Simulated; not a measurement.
# As4I2Pd4, RPBE: a self-consistent calculation at fixed positions

Program: an electronic-structure code (development build), plane waves with its own PAW datasets. The cell is a known structure type with other elements put in, at an estimated volume. It was generated, and needn't be a real material.

## Input

Lengths are in Å, energies in eV and positions fractional. Keys for the starting density, mixing and convergence are left out.

```yaml
crystal:
  lattice:
    - [3.921204, 0.0, 0.0]
    - [-1.960602, 3.395865, 0.0]
    - [0.0, 0.0, 17.195427]
  atoms:
    - { symbol: As, position: [0.0, 0.0, 0.39078] }
    - { symbol: As, position: [0.0, 0.0, 0.89078] }
    - { symbol: As, position: [0.0, 0.0, 0.10922] }
    - { symbol: As, position: [0.0, 0.0, 0.60922] }
    - { symbol: I, position: [0.6667, 0.3333, 0.25] }
    - { symbol: I, position: [0.3334, 0.6667, 0.75] }
    - { symbol: Pd, position: [0.6667, 0.3333, 0.50262] }
    - { symbol: Pd, position: [0.3334, 0.6667, 0.00262] }
    - { symbol: Pd, position: [0.6667, 0.3333, 0.99738] }
    - { symbol: Pd, position: [0.3333, 0.6666, 0.49738] }
kpoints:
  mp_grid: { grid: [5, 5, 1], shift: [0.0, 0.0, 0.0] }
magnetization:
  spin_polarized: false
scf:
  occupations: { method: gaussian, width: 0.0112 }
  lower_state_search: "off"
hamiltonian:
  pseudopotentials: { kind: paw }
  xc: rpbe
basis:
  ecutwfc: 420
```

## Result

- Free energy: -62407.5524 eV per cell, -6240.7552 eV per atom (its zero depends on the PAW datasets)
- Energy extrapolated to zero smearing: -62407.5517 eV per cell
- Valence electrons: 166
- k-points at the start of the run: 13
- Spin: not polarised

Electrons near each atom are the smooth valence density's integral over a sphere (radii in Å: As 1.40, I 1.40, Pd 1.40). The spheres may overlap, only waves up to 11 Å⁻¹ are summed, and the values aren't ionic charges.

| Atom | Electrons |
|---|---|
| As 1 | 13.60 |
| As 2 | 13.60 |
| As 3 | 13.60 |
| As 4 | 13.60 |
| I 5 | 15.00 |
| I 6 | 15.00 |
| Pd 7 | 17.81 |
| Pd 8 | 17.81 |
| Pd 9 | 17.81 |
| Pd 10 | 17.81 |

Long-wave Fourier components of the smooth valence density, as its integral over the cell times exp(-iG·r), in electrons:

| h k l | d, Å | Re | Im |
|---|---|---|---|
| 0 0 2 | 8.598 | 47.3 | 0.00 |
| 0 0 4 | 4.299 | 38.9 | 0.00 |
| 0 1 0 | 3.396 | 6.30 | 0.00 |
| 1 0 0 | 3.396 | 6.30 | 0.01 |
| 1 -1 0 | 3.396 | 6.29 | 0.01 |
| 0 1 1 | 3.332 | -18.2 | 0.00 |
| 0 1 -1 | 3.332 | 18.3 | 0.00 |
| 1 0 1 | 3.332 | 18.2 | 0.00 |
| 1 0 -1 | 3.332 | -18.3 | 0.01 |
| 1 -1 1 | 3.332 | -18.2 | 0.01 |
| 1 -1 -1 | 3.332 | 18.2 | -0.01 |
| 0 1 2 | 3.158 | -5.55 | 0.00 |
| 0 1 -2 | 3.158 | -5.55 | 0.00 |
| 1 0 2 | 3.158 | -5.55 | 0.00 |

This state isn't known to be the ground state.
